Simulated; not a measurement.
# Co2Ti4, a composed functional: a self-consistent calculation at fixed positions

Program: an electronic-structure code (development build), plane waves with its own PAW datasets. The cell matches entry 1525181 of the Crystallography Open Database, at 1.028 times its volume per atom.

## Input

Lengths are in Å, energies in eV and positions fractional. Keys for the starting density, mixing and convergence are left out.

```yaml
crystal:
  lattice:
    - [0.0, 3.396559, 3.396559]
    - [3.396559, 0.0, 3.396559]
    - [3.396559, 3.396559, 0.0]
  atoms:
    - { symbol: Co, position: [0.0, 0.0, 0.0] }
    - { symbol: Co, position: [0.25, 0.25, 0.25] }
    - { symbol: Ti, position: [0.625, 0.625, 0.625] }
    - { symbol: Ti, position: [0.125, 0.625, 0.625] }
    - { symbol: Ti, position: [0.625, 0.625, 0.125] }
    - { symbol: Ti, position: [0.625, 0.125, 0.625] }
kpoints:
  mp_grid: { grid: [3, 3, 3], shift: [0, 0, 0] }
magnetization:
  spin_polarized: false
scf:
  occupations: { method: fermi_dirac }
hamiltonian:
  pseudopotentials: { kind: paw }
  xc: { preset: r2scan0, exx: 0.093 }
basis:
  ecutwfc: 500
```

## Result

The hybrid ran on the mesh above. Its free energy and density were then corrected to a 5×5×5 mesh, by adding the change that an r2SCAN run showed between the two meshes.

- Free energy: -20271.1042 eV per cell, -3378.5174 eV per atom (its zero depends on the PAW datasets)
- Valence electrons: 82
- k-points at the start of the run: 4
- Spin: not polarised

Electrons near each atom are the smooth valence density's integral over a sphere (radii in Å: Co 1.39, Ti 1.40). The spheres may overlap, only waves up to 11 Å⁻¹ are summed, and the values aren't ionic charges.

| Atom | Electrons |
|---|---|
| Co 1 | 16.67 |
| Co 2 | 16.67 |
| Ti 3 | 11.67 |
| Ti 4 | 11.67 |
| Ti 5 | 11.67 |
| Ti 6 | 11.67 |

Long-wave Fourier components of the smooth valence density, as its integral over the cell times exp(-iG·r), in electrons:

| h k l | d, Å | Re | Im |
|---|---|---|---|
| 0 0 1 | 3.922 | 1.73 | -1.73 |
| 0 1 0 | 3.922 | 1.73 | -1.73 |
| 1 0 0 | 3.922 | 1.73 | -1.73 |
| 1 1 1 | 3.922 | 1.73 | 1.73 |
| 0 1 -1 | 2.402 | 22.1 | 0.00 |
| 1 0 -1 | 2.402 | 22.1 | 0.00 |
| 1 1 2 | 2.402 | 22.1 | 0.00 |
| 1 2 1 | 2.402 | 22.1 | 0.00 |
| 1 -1 0 | 2.402 | 22.1 | 0.00 |
| 2 1 1 | 2.402 | 22.1 | 0.00 |
| 0 1 2 | 2.048 | 16.6 | 16.6 |
| 0 2 1 | 2.048 | 16.6 | 16.6 |
| 1 0 2 | 2.048 | 16.6 | 16.6 |
| 1 1 -1 | 2.048 | 16.6 | -16.6 |

This state isn't known to be the ground state.
